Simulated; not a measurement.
# Y2C2I2, PBE: a self-consistent calculation at fixed positions

Program: an electronic-structure code (development build), plane waves with its own PAW datasets. The cell is strained, with displaced atoms. It was generated, and needn't be a real material.

## Input

Lengths are in Å, energies in eV and positions fractional. Keys for the starting density, mixing and convergence are left out.

```yaml
crystal:
  lattice:
    - [0.020468, 3.643752, 0.007623]
    - [3.552274, -1.802885, -0.053418]
    - [0.681393, -0.017636, -10.073631]
  atoms:
    - { symbol: "Y", position: [0.139715, 0.273022, 0.872948] }
    - { symbol: "Y", position: [0.879996, 0.716268, 0.134087] }
    - { symbol: C, position: [0.398159, 0.874875, 0.96376] }
    - { symbol: C, position: [0.550689, 0.157053, 0.037276] }
    - { symbol: I, position: [0.177854, 0.339693, 0.325313] }
    - { symbol: I, position: [0.782198, 0.611073, 0.659863] }
kpoints:
  mp_grid: { grid: [6, 5, 2], shift: [0.0, 0.0, 0.0] }
magnetization:
  spin_polarized: false
scf:
  occupations: { method: fermi_dirac }
  lower_state_search: "off"
hamiltonian:
  pseudopotentials: { kind: paw }
  xc: pbe
basis:
  ecutwfc: 420
```

## Result

- Free energy: -23229.2489 eV per cell, -3871.5415 eV per atom (its zero depends on the PAW datasets)
- Energy extrapolated to zero smearing: -23229.2294 eV per cell
- Valence electrons: 64
- k-points at the start of the run: 32
- Spin: not polarised

Electrons near each atom are the smooth valence density's integral over a sphere (radii in Å: Y 1.40, C 1.06, I 1.40). The spheres may overlap, only waves up to 11 Å⁻¹ are summed, and the values aren't ionic charges.

| Atom | Electrons |
|---|---|
| Y 1 | 9.10 |
| Y 2 | 9.15 |
| C 3 | 4.38 |
| C 4 | 4.38 |
| I 5 | 15.24 |
| I 6 | 15.19 |

Long-wave Fourier components of the smooth valence density, as its integral over the cell times exp(-iG·r), in electrons:

| h k l | d, Å | Re | Im |
|---|---|---|---|
| 0 0 1 | 10.063 | 5.26 | -1.06 |
| 0 0 2 | 5.032 | -9.06 | -1.35 |
| 0 1 0 | 3.551 | -13.9 | -2.77 |
| 0 1 1 | 3.438 | 2.17 | -1.61 |
| 0 0 3 | 3.354 | 16.9 | 3.67 |
| 0 1 -1 | 3.266 | 15.5 | 1.35 |
| 1 0 0 | 3.257 | 10.3 | -0.36 |
| 1 -1 0 | 3.227 | 13.0 | -2.22 |
| 1 0 1 | 3.129 | -13.0 | -5.09 |
| 1 -1 -1 | 3.110 | -13.8 | -0.28 |
| 1 0 -1 | 3.069 | 8.22 | 0.34 |
| 1 -1 1 | 3.037 | 3.71 | -0.88 |
| 0 1 2 | 3.019 | 30.8 | 4.70 |
| 0 1 -2 | 2.796 | -11.2 | -1.48 |

This state isn't known to be the ground state.
